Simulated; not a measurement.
# Eu2O4Nb, PBE +U: a self-consistent calculation at fixed positions

Program: an electronic-structure code (development build), plane waves with its own PAW datasets. The cell is a known structure type with other elements put in, then strained and with its atoms displaced. It was generated, and needn't be a real material.

## Input

Lengths are in Å, energies in eV and positions fractional. Keys for the starting density, mixing and convergence are left out.

```yaml
crystal:
  lattice:
    - [0.013624, 3.796944, -0.053081]
    - [3.871512, 0.013624, 0.048674]
    - [1.864884, 1.990002, -6.267476]
  atoms:
    - { symbol: Eu, position: [0.33956, 0.328304, 0.308637] }
    - { symbol: Eu, position: [0.62742, 0.649793, 0.720292] }
    - { symbol: O, position: [0.496369, 0.993307, 0.991059] }
    - { symbol: O, position: [0.994532, 0.489761, 0.997267] }
    - { symbol: Nb, position: [0.987766, 0.993588, 0.014442] }
    - { symbol: O, position: [0.157913, 0.199012, 0.658285] }
    - { symbol: O, position: [0.804849, 0.85516, 0.344352] }
kpoints:
  mp_grid: { grid: [5, 5, 3], shift: [0.5, 0.0, 0.5] }
magnetization:
  spin_polarized: false
scf:
  occupations: { method: fermi_dirac }
hamiltonian:
  pseudopotentials: { kind: paw }
  xc: pbe
  hubbard:
    projectors: all-electron-ortho-atomic
    sites:
      - { species: Eu, l: f, u_eff: 4.81 }
      - { species: Nb, l: d, u_eff: 1.86 }
basis:
  ecutwfc: 420
```

## Result

- Free energy: -24344.6261 eV per cell, -3477.8037 eV per atom (its zero depends on the PAW datasets)
- Energy extrapolated to zero smearing: -24344.5288 eV per cell
- Valence electrons: 71
- k-points at the start of the run: 38
- Spin: not polarised

Electrons near each atom are the smooth valence density's integral over a sphere (radii in Å: Eu 1.40, O 0.95, Nb 1.40). The spheres may overlap, only waves up to 11 Å⁻¹ are summed, and the values aren't ionic charges.

| Atom | Electrons |
|---|---|
| Eu 1 | 14.88 |
| Eu 2 | 14.81 |
| O 3 | 5.91 |
| O 4 | 5.88 |
| Nb 5 | 12.59 |
| O 6 | 5.67 |
| O 7 | 5.68 |

Eigenvalues of the Hubbard occupation matrices (for one spin):

- Eu 1 4f: 0.01 0.01 0.01 0.31 0.99 1.00 1.00
- Eu 2 4f: 0.01 0.01 0.01 0.28 1.00 1.00 1.00
- Nb 5 4d: 0.29 0.32 0.36 0.40 0.46

Long-wave Fourier components of the smooth valence density, as its integral over the cell times exp(-iG·r), in electrons:

| h k l | d, Å | Re | Im |
|---|---|---|---|
| 0 0 1 | 6.262 | 7.98 | 0.20 |
| 0 1 0 | 3.724 | 0.87 | -1.45 |
| 0 1 1 | 3.672 | -2.29 | -0.82 |
| 1 0 1 | 3.661 | -0.05 | 0.15 |
| 1 0 0 | 3.605 | -1.28 | -0.25 |
| 0 0 2 | 3.131 | -4.22 | 2.51 |
| 0 1 -1 | 2.874 | 15.5 | 4.83 |
| 1 0 2 | 2.848 | 15.0 | -3.18 |
| 0 1 2 | 2.803 | 14.0 | -0.87 |
| 1 0 -1 | 2.771 | 14.0 | 3.38 |
| 1 1 1 | 2.720 | 23.8 | 0.07 |
| 1 -1 0 | 2.700 | 23.1 | 3.41 |
| 1 -1 1 | 2.513 | -12.5 | -1.23 |
| 1 1 2 | 2.497 | -9.83 | -1.26 |

This state isn't known to be the ground state.
